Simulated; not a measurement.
# Er2S4Tl2, PBE: a self-consistent calculation at fixed positions

Program: an electronic-structure code (development build), plane waves with its own PAW datasets. The cell matches entry 1537499 of the Crystallography Open Database, at 0.995 times its volume per atom.

## Input

Lengths are in Å, energies in eV and positions fractional. Keys for the starting density, mixing and convergence are left out.

```yaml
crystal:
  lattice:
    - [1.97666795, -1.14123623, 14.95479084]
    - [-1.97666795, 1.14122624, 7.47739542]
    - [1.97666795, 3.42368872, 0.0]
  atoms:
    - { symbol: Er, position: [0.0, 0.0, 0.0] }
    - { symbol: Er, position: [0.5, 0.0, 0.5] }
    - { symbol: S, position: [0.264, 0.264, 0.0] }
    - { symbol: S, position: [0.764, 0.264, 0.5] }
    - { symbol: S, position: [0.236, 0.736, 0.5] }
    - { symbol: S, position: [0.736, 0.736, 0.0] }
    - { symbol: Tl, position: [0.0, 0.5, 0.5] }
    - { symbol: Tl, position: [0.5, 0.5, 0.0] }
kpoints:
  mp_grid: { grid: [3, 5, 5], shift: [0.5, 0.5, 0.0] }
magnetization:
  spin_polarized: true
scf:
  occupations: { method: fermi_dirac }
hamiltonian:
  pseudopotentials: { kind: paw }
  xc: pbe
basis:
  ecutwfc: 420
```

## Result

- Free energy: -50682.1026 eV per cell, -6335.2628 eV per atom (its zero depends on the PAW datasets)
- Energy extrapolated to zero smearing: -50682.0392 eV per cell
- Valence electrons: 94
- k-points at the start of the run: 38 (the crystal's symmetry wasn't imposed)
- Spin: collinear
- Total spin moment of the cell: about 0.0 μB

Electrons near each atom are the smooth valence density's integral over a sphere (radii in Å: Er 1.40, S 1.32, Tl 1.40). The spheres may overlap, only waves up to 11 Å⁻¹ are summed, and the values aren't ionic charges. The spin moments are the program's own, from other spheres that don't overlap.

| Atom | Electrons | Spin moment, μB |
|---|---|---|
| Er 1 | 19.86 | -2.74 |
| Er 2 | 19.86 | 2.74 |
| S 3 | 5.34 | 0.01 |
| S 4 | 5.34 | -0.01 |
| S 5 | 5.34 | -0.01 |
| S 6 | 5.34 | 0.01 |
| Tl 7 | 11.16 | 0.00 |
| Tl 8 | 11.16 | 0.00 |

Long-wave Fourier components of the smooth valence density, as its integral over the cell times exp(-iG·r), in electrons:

| h k l | d, Å | Re | Im |
|---|---|---|---|
| 2 1 0 | 7.477 | 22.8 | 0.00 |
| 4 2 0 | 3.739 | 36.9 | 0.00 |
| 1 0 1 | 3.385 | 14.2 | 0.00 |
| 0 1 0 | 3.385 | 14.2 | 0.00 |
| 1 0 -1 | 3.385 | 14.2 | 0.00 |
| 1 1 -1 | 3.275 | 33.4 | 0.00 |
| 2 0 0 | 3.275 | 33.4 | 0.00 |
| 1 1 1 | 3.275 | 33.4 | 0.00 |
| 3 1 -1 | 2.922 | 51.4 | 0.00 |
| 3 1 1 | 2.922 | 51.4 | 0.00 |
| 2 2 0 | 2.922 | 51.4 | 0.00 |
| 3 2 -1 | 2.722 | 10.8 | 0.00 |
| 4 1 0 | 2.722 | 10.8 | 0.00 |
| 3 2 1 | 2.722 | 10.8 | 0.00 |

This state isn't known to be the ground state. An open f shell has many self-consistent states, and a run often ends in a higher one.
